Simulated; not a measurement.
# Sb2Ho6Fe, PBE: a self-consistent calculation at fixed positions

Program: an electronic-structure code (development build), plane waves with its own PAW datasets. The cell is strained, with displaced atoms. It was generated, and needn't be a real material.

## Input

Lengths are in Å, energies in eV and positions fractional. Keys for the starting density, mixing and convergence are left out.

```yaml
crystal:
  lattice:
    - [8.135813, -0.019994, -0.035505]
    - [-4.085222, 7.015716, 0.04805]
    - [-0.018181, 0.017914, 4.122041]
  atoms:
    - { symbol: Sb, position: [0.344844, 0.682937, 0.968114] }
    - { symbol: Sb, position: [0.670949, 0.335616, 0.999767] }
    - { symbol: Ho, position: [0.609747, 0.999456, 0.499491], spin: 4.0 }
    - { symbol: Ho, position: [0.40648, 0.407481, 0.496052], spin: -4.0 }
    - { symbol: Ho, position: [0.999885, 0.599768, 0.486618], spin: 4.0 }
    - { symbol: Fe, position: [0.987761, 0.993837, 0.496543], spin: -4.0 }
    - { symbol: Ho, position: [0.237979, 0.008111, 0.99483], spin: 4.0 }
    - { symbol: Ho, position: [0.774737, 0.764207, 0.995784], spin: -4.0 }
    - { symbol: Ho, position: [0.0036, 0.230349, 0.000586], spin: 4.0 }
kpoints:
  mp_grid: { grid: [3, 3, 5], shift: [0.5, 0.5, 0.5] }
magnetization:
  spin_polarized: true
scf:
  occupations: { method: fermi_dirac }
hamiltonian:
  pseudopotentials: { kind: paw }
  xc: pbe
basis:
  ecutwfc: 420
```

## Result

- Free energy: -85369.9310 eV per cell, -9485.5479 eV per atom (its zero depends on the PAW datasets)
- Energy extrapolated to zero smearing: -85369.5707 eV per cell
- Valence electrons: 172
- k-points at the start of the run: 23
- Spin: collinear
- Total spin moment of the cell: about 7.3 μB

Electrons near each atom are the smooth valence density's integral over a sphere (radii in Å: Sb 1.40, Ho 1.40, Fe 1.40). The spheres may overlap, only waves up to 11 Å⁻¹ are summed, and the values aren't ionic charges. The spin moments are the program's own, from other spheres that don't overlap.

| Atom | Electrons | Spin moment, μB |
|---|---|---|
| Sb 1 | 13.29 | 0.00 |
| Sb 2 | 13.31 | 0.00 |
| Ho 3 | 18.89 | 3.61 |
| Ho 4 | 18.87 | -3.45 |
| Ho 5 | 18.88 | 3.59 |
| Fe 6 | 15.69 | -1.13 |
| Ho 7 | 18.96 | 3.70 |
| Ho 8 | 19.01 | -3.62 |
| Ho 9 | 18.98 | 3.71 |

Long-wave Fourier components of the smooth valence density, as its integral over the cell times exp(-iG·r), in electrons:

| h k l | d, Å | Re | Im |
|---|---|---|---|
| 1 -1 0 | 7.050 | 14.3 | 0.25 |
| 1 0 0 | 7.021 | 13.0 | 2.82 |
| 0 1 0 | 7.005 | 13.5 | 1.19 |
| 0 0 1 | 4.122 | 8.67 | 1.04 |
| 2 -1 0 | 4.068 | 2.55 | -5.34 |
| 1 -2 0 | 4.059 | 2.28 | 8.24 |
| 1 1 0 | 4.042 | 2.46 | 5.40 |
| 1 -1 -1 | 3.577 | 6.54 | -2.47 |
| 0 1 1 | 3.566 | 4.23 | -0.75 |
| 1 0 -1 | 3.559 | 2.97 | 0.28 |
| 1 0 1 | 3.550 | 6.18 | -4.31 |
| 1 -1 1 | 3.540 | 2.81 | -2.89 |
| 0 1 -1 | 3.539 | 7.65 | -2.13 |
| 2 -2 0 | 3.525 | 11.4 | -0.90 |

A later search on this cell and these settings reached a state 3.3 meV per atom lower, so the state above isn't the ground state. An open f shell has many self-consistent states, and a run often ends in a higher one.
